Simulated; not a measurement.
# K4O5Cs2Hg2, a composed functional: a self-consistent calculation at fixed positions

Program: an electronic-structure code (development build), plane waves with its own PAW datasets. The cell is a known structure type with other elements put in, then strained and with its atoms displaced. It was generated, and needn't be a real material.

## Input

Lengths are in Å, energies in eV and positions fractional. Keys for the starting density, mixing and convergence are left out.

```yaml
crystal:
  lattice:
    - [3.641288, 5.872374, 0.013425]
    - [3.619283, -5.858702, 0.000176]
    - [0.207121, -0.007723, -7.206869]
  atoms:
    - { symbol: K, position: [0.750786, 0.227842, 0.988889] }
    - { symbol: K, position: [0.238083, 0.791633, 0.001224] }
    - { symbol: O, position: [0.581652, 0.874926, 0.786796] }
    - { symbol: O, position: [0.166115, 0.414273, 0.227314] }
    - { symbol: O, position: [0.401109, 0.160075, 0.216001] }
    - { symbol: O, position: [0.87495, 0.564445, 0.75997] }
    - { symbol: Cs, position: [0.358402, 0.330207, 0.797328] }
    - { symbol: Cs, position: [0.660715, 0.671591, 0.180712] }
    - { symbol: Hg, position: [0.208446, 0.211072, 0.32127] }
    - { symbol: Hg, position: [0.829229, 0.856471, 0.702354] }
    - { symbol: O, position: [0.015286, 0.007771, 0.494967] }
    - { symbol: K, position: [0.197853, 0.747412, 0.45947] }
    - { symbol: K, position: [0.774879, 0.24706, 0.500886] }
kpoints:
  mp_grid: { grid: [3, 3, 3], shift: [0.0, 0.0, 0.5] }
magnetization:
  spin_polarized: false
scf:
  occupations: { method: fermi_dirac, width: 0.0792 }
  lower_state_search: "off"
hamiltonian:
  pseudopotentials: { kind: paw }
  xc: { exchange: { b88: 0.17, rpbe: 0.83 }, correlation: lda }
basis:
  ecutwfc: 420
```

## Result

- Free energy: -48472.3974 eV per cell, -3728.6460 eV per atom (its zero depends on the PAW datasets)
- Energy extrapolated to zero smearing: -48472.3852 eV per cell
- Valence electrons: 124
- k-points at the start of the run: 14
- Spin: not polarised

Electrons near each atom are the smooth valence density's integral over a sphere (radii in Å: K 1.40, O 0.95, Cs 1.40, Hg 1.40). The spheres may overlap, only waves up to 11 Å⁻¹ are summed, and the values aren't ionic charges.

| Atom | Electrons |
|---|---|
| K 1 | 7.91 |
| K 2 | 7.88 |
| O 3 | 5.71 |
| O 4 | 5.93 |
| O 5 | 5.92 |
| O 6 | 5.57 |
| Cs 7 | 6.73 |
| Cs 8 | 6.74 |
| Hg 9 | 20.58 |
| Hg 10 | 19.26 |
| O 11 | 5.86 |
| K 12 | 7.88 |
| K 13 | 7.87 |

Long-wave Fourier components of the smooth valence density, as its integral over the cell times exp(-iG·r), in electrons:

| h k l | d, Å | Re | Im |
|---|---|---|---|
| 0 0 1 | 7.207 | -9.89 | -0.10 |
| 1 0 0 | 6.183 | 12.5 | -2.66 |
| 0 1 0 | 6.162 | 14.4 | -5.13 |
| 1 -1 0 | 5.865 | 20.9 | 0.07 |
| 1 0 1 | 4.744 | -52.5 | 6.12 |
| 0 1 1 | 4.740 | -37.6 | 10.0 |
| 1 0 -1 | 4.643 | 20.2 | -0.37 |
| 0 1 -1 | 4.629 | 19.7 | -2.62 |
| 1 -1 -1 | 4.554 | -12.3 | 1.28 |
| 1 -1 1 | 4.544 | -15.6 | -2.65 |
| 1 1 0 | 3.629 | -12.6 | 7.80 |
| 0 0 2 | 3.604 | -18.2 | 5.46 |
| 2 -1 0 | 3.448 | 1.73 | -4.53 |
| 1 -2 0 | 3.437 | 12.2 | 6.08 |

This state isn't known to be the ground state.
